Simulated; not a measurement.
# Hf4Co4, PBE: a self-consistent calculation at fixed positions

Program: an electronic-structure code (development build), plane waves with its own PAW datasets. The cell is strained, with displaced atoms. It was generated, and needn't be a real material.

## Input

Lengths are in Å, energies in eV and positions fractional. Keys for the starting density, mixing and convergence are left out.

```yaml
crystal:
  lattice:
    - [6.344278, -0.005843, -0.031749]
    - [-0.005843, 6.344969, -0.007233]
    - [-0.015875, -0.003616, 3.142321]
  atoms:
    - { symbol: Hf, position: [0.261838, 0.271327, 0.45471] }
    - { symbol: Hf, position: [0.253314, 0.757291, 0.536206] }
    - { symbol: Hf, position: [0.714111, 0.255924, 0.478442] }
    - { symbol: Hf, position: [0.736991, 0.764484, 0.420828] }
    - { symbol: Co, position: [0.008702, 0.981141, 0.024038] }
    - { symbol: Co, position: [0.991442, 0.495308, 0.985748] }
    - { symbol: Co, position: [0.502431, 0.026564, 0.968233] }
    - { symbol: Co, position: [0.512732, 0.505451, 0.039092] }
kpoints:
  mp_grid: { grid: [3, 3, 6], shift: [0.5, 0.5, 0.5] }
magnetization:
  spin_polarized: false
scf:
  occupations: { method: fermi_dirac }
  lower_state_search: "off"
hamiltonian:
  pseudopotentials: { kind: paw }
  xc: pbe
basis:
  ecutwfc: 420
```

## Result

- Free energy: -83392.1210 eV per cell, -10424.0151 eV per atom (its zero depends on the PAW datasets)
- Energy extrapolated to zero smearing: -83391.9611 eV per cell
- Valence electrons: 172
- k-points at the start of the run: 27
- Spin: not polarised

Electrons near each atom are the smooth valence density's integral over a sphere (radii in Å: Hf 1.40, Co 1.39). The spheres may overlap, only waves up to 11 Å⁻¹ are summed, and the values aren't ionic charges.

| Atom | Electrons |
|---|---|
| Hf 1 | 24.16 |
| Hf 2 | 24.09 |
| Hf 3 | 24.25 |
| Hf 4 | 24.16 |
| Co 5 | 16.79 |
| Co 6 | 16.74 |
| Co 7 | 17.06 |
| Co 8 | 17.12 |

Long-wave Fourier components of the smooth valence density, as its integral over the cell times exp(-iG·r), in electrons:

| h k l | d, Å | Re | Im |
|---|---|---|---|
| 0 1 0 | 6.345 | -1.11 | -0.59 |
| 1 0 0 | 6.344 | -9.39 | 0.90 |
| 1 -1 0 | 4.490 | 0.32 | -6.98 |
| 1 1 0 | 4.482 | 0.21 | 7.92 |
| 0 2 0 | 3.172 | -20.1 | 9.73 |
| 2 0 0 | 3.172 | -18.1 | -9.94 |
| 0 0 1 | 3.142 | -17.2 | -13.4 |
| 1 -2 0 | 2.840 | 4.99 | -6.40 |
| 2 -1 0 | 2.839 | 3.02 | 0.89 |
| 1 2 0 | 2.835 | 8.91 | 8.85 |
| 2 1 0 | 2.835 | -2.21 | -3.57 |
| 1 0 -1 | 2.827 | -2.43 | 1.35 |
| 0 1 -1 | 2.818 | 2.43 | -1.58 |
| 0 1 1 | 2.813 | -1.47 | 3.70 |

This state isn't known to be the ground state.
